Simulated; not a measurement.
# N4Ti4I4, r2SCAN: a self-consistent calculation at fixed positions

Program: an electronic-structure code (development build), plane waves with its own PAW datasets. The cell is a slab in vacuum. It was generated, and needn't be a real material.

## Input

Lengths are in Å, energies in eV and positions fractional. Keys for the starting density, mixing and convergence are left out.

```yaml
crystal:
  lattice:
    - [4.064336, 0.0, 0.0]
    - [0.006387, 3.593404, 0.0]
    - [0.0, 0.0, 31.65715259]
  atoms:
    - { symbol: "N", position: [0.048262, 0.987466, 0.34616077] }
    - { symbol: "N", position: [0.072835, 0.016522, 0.63767133] }
    - { symbol: "N", position: [0.511028, 0.518299, 0.36312358] }
    - { symbol: "N", position: [0.563226, 0.492608, 0.6521261] }
    - { symbol: Ti, position: [0.007151, 0.512653, 0.37989076] }
    - { symbol: Ti, position: [0.060923, 0.488634, 0.66638851] }
    - { symbol: Ti, position: [0.51538, 0.98376, 0.33497361] }
    - { symbol: Ti, position: [0.545646, 0.02388, 0.62268881] }
    - { symbol: I, position: [0.048538, 0.043375, 0.44801412] }
    - { symbol: I, position: [0.074933, 0.000454, 0.73149828] }
    - { symbol: I, position: [0.495425, 0.501238, 0.26850172] }
    - { symbol: I, position: [0.559459, 0.499804, 0.55403358] }
kpoints:
  mp_grid: { grid: [5, 5, 1], shift: [0.0, 0.5, 0.0] }
magnetization:
  spin_polarized: false
scf:
  occupations: { method: fermi_dirac, width: 0.0575 }
  lower_state_search: "off"
hamiltonian:
  pseudopotentials: { kind: paw }
  xc: r2scan
efield:
  axis: 3
  dipole_correction: true
  amplitude: 0.073
basis:
  ecutwfc: 500
```

## Result

- Free energy: -41684.2688 eV per cell, -3473.6891 eV per atom (its zero depends on the PAW datasets)
- Energy extrapolated to zero smearing: -41684.2687 eV per cell
- Valence electrons: 136
- k-points at the start of the run: 13
- Spin: not polarised

Electrons near each atom are the smooth valence density's integral over a sphere (radii in Å: N 1.02, Ti 1.40, I 1.40). The spheres may overlap, only waves up to 11 Å⁻¹ are summed, and the values aren't ionic charges.

| Atom | Electrons |
|---|---|
| N 1 | 4.95 |
| N 2 | 5.00 |
| N 3 | 4.99 |
| N 4 | 4.98 |
| Ti 5 | 11.12 |
| Ti 6 | 11.39 |
| Ti 7 | 11.51 |
| Ti 8 | 11.35 |
| I 9 | 15.14 |
| I 10 | 15.17 |
| I 11 | 15.16 |
| I 12 | 15.14 |

Long-wave Fourier components of the smooth valence density, as the integral over the cell of the density times exp(-iG·r), in electrons:

| h k l | d, Å | Re | Im |
|---|---|---|---|
| 0 0 1 | 31.657 | -77.4 | 0.37 |
| 0 0 2 | 15.829 | -21.5 | -0.29 |
| 0 0 3 | 10.552 | 48.8 | -0.19 |
| 0 0 4 | 7.914 | -14.1 | 0.62 |
| 0 0 5 | 6.331 | -4.44 | -0.61 |
| 0 0 6 | 5.276 | -4.55 | 0.27 |
| 0 0 7 | 4.522 | 0.83 | -0.06 |
| 1 0 0 | 4.064 | -1.63 | -6.77 |
| 1 0 1 | 4.031 | 3.48 | 18.4 |
| 1 0 -1 | 4.031 | -3.24 | -17.4 |
| 0 0 8 | 3.957 | 9.75 | 0.22 |
| 1 0 2 | 3.937 | 5.77 | 18.5 |
| 1 0 -2 | 3.937 | -1.68 | -3.12 |
| 1 0 3 | 3.793 | -14.9 | -54.5 |

This state isn't known to be the ground state.
